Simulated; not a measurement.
# B8Ni6Sc2, a composed functional: a self-consistent calculation at fixed positions

Program: an electronic-structure code (development build), plane waves with its own PAW datasets. The cell is a known structure type with other elements put in, at an estimated volume. It was generated, and needn't be a real material.

## Input

Lengths are in Å, energies in eV and positions fractional. Keys for the starting density, mixing and convergence are left out.

```yaml
crystal:
  lattice:
    - [2.847034, 0.0, 0.0]
    - [1.423517, -5.692041, 0.0]
    - [0.0, 0.0, -9.475316]
  atoms:
    - { symbol: B, position: [0.646, 0.708, 0.75] }
    - { symbol: B, position: [0.354, 0.292, 0.25] }
    - { symbol: Ni, position: [0.2014, 0.5972, 0.3918] }
    - { symbol: Ni, position: [0.7986, 0.4028, 0.8918] }
    - { symbol: Ni, position: [0.7986, 0.4028, 0.6082] }
    - { symbol: Ni, position: [0.2014, 0.5972, 0.1082] }
    - { symbol: B, position: [0.368, 0.264, 0.75] }
    - { symbol: B, position: [0.632, 0.736, 0.25] }
    - { symbol: Sc, position: [0.5, 0.0, 0.0] }
    - { symbol: Sc, position: [0.5, 0.0, 0.5] }
    - { symbol: B, position: [0.153, 0.694, 0.892] }
    - { symbol: B, position: [0.847, 0.306, 0.392] }
    - { symbol: B, position: [0.847, 0.306, 0.108] }
    - { symbol: B, position: [0.153, 0.694, 0.608] }
    - { symbol: Ni, position: [0.0106, 0.9788, 0.75] }
    - { symbol: Ni, position: [0.9894, 0.0212, 0.25] }
kpoints:
  mp_grid: { grid: [6, 3, 2], shift: [0.0, 0.0, 0.0] }
magnetization:
  spin_polarized: false
scf:
  occupations: { method: cold, width: 0.0875 }
  lower_state_search: "off"
hamiltonian:
  pseudopotentials: { kind: paw }
  xc: { exchange: { b88: 0.65, rpw86: 0.35 }, correlation: lyp }
basis:
  ecutwfc: 420
```

## Result

- Free energy: -40681.6204 eV per cell, -2542.6013 eV per atom (its zero depends on the PAW datasets)
- Energy extrapolated to zero smearing: -40681.6159 eV per cell
- Valence electrons: 154
- k-points at the start of the run: 20
- Spin: not polarised

Electrons near each atom are the smooth valence density's integral over a sphere (radii in Å: B 1.15, Ni 1.38, Sc 1.40). The spheres may overlap, only waves up to 11 Å⁻¹ are summed, and the values aren't ionic charges.

| Atom | Electrons |
|---|---|
| B 1 | 3.09 |
| B 2 | 3.09 |
| Ni 3 | 18.17 |
| Ni 4 | 18.17 |
| Ni 5 | 18.17 |
| Ni 6 | 18.17 |
| B 7 | 2.86 |
| B 8 | 2.86 |
| Sc 9 | 9.82 |
| Sc 10 | 9.82 |
| B 11 | 2.99 |
| B 12 | 2.99 |
| B 13 | 2.99 |
| B 14 | 2.99 |
| Ni 15 | 18.35 |
| Ni 16 | 18.35 |

Long-wave Fourier components of the smooth valence density, as its integral over the cell times exp(-iG·r), in electrons:

| h k l | d, Å | Re | Im |
|---|---|---|---|
| 0 1 0 | 5.692 | -7.96 | 0.00 |
| 0 1 1 | 4.879 | 13.7 | 0.00 |
| 0 1 -1 | 4.879 | -13.7 | 0.00 |
| 0 0 2 | 4.738 | -8.23 | 0.00 |
| 0 1 2 | 3.641 | -23.9 | 0.00 |
| 0 1 -2 | 3.641 | -23.9 | 0.00 |
| 0 2 0 | 2.846 | 47.2 | 0.00 |
| 1 0 0 | 2.762 | 29.8 | 0.00 |
| 1 1 0 | 2.762 | 29.8 | 0.00 |
| 0 1 3 | 2.762 | 26.1 | 0.00 |
| 0 1 -3 | 2.762 | -26.1 | 0.00 |
| 0 2 1 | 2.726 | -34.8 | 0.00 |
| 0 2 -1 | 2.726 | 34.8 | 0.00 |
| 1 0 1 | 2.652 | -26.8 | 0.00 |

This state isn't known to be the ground state.
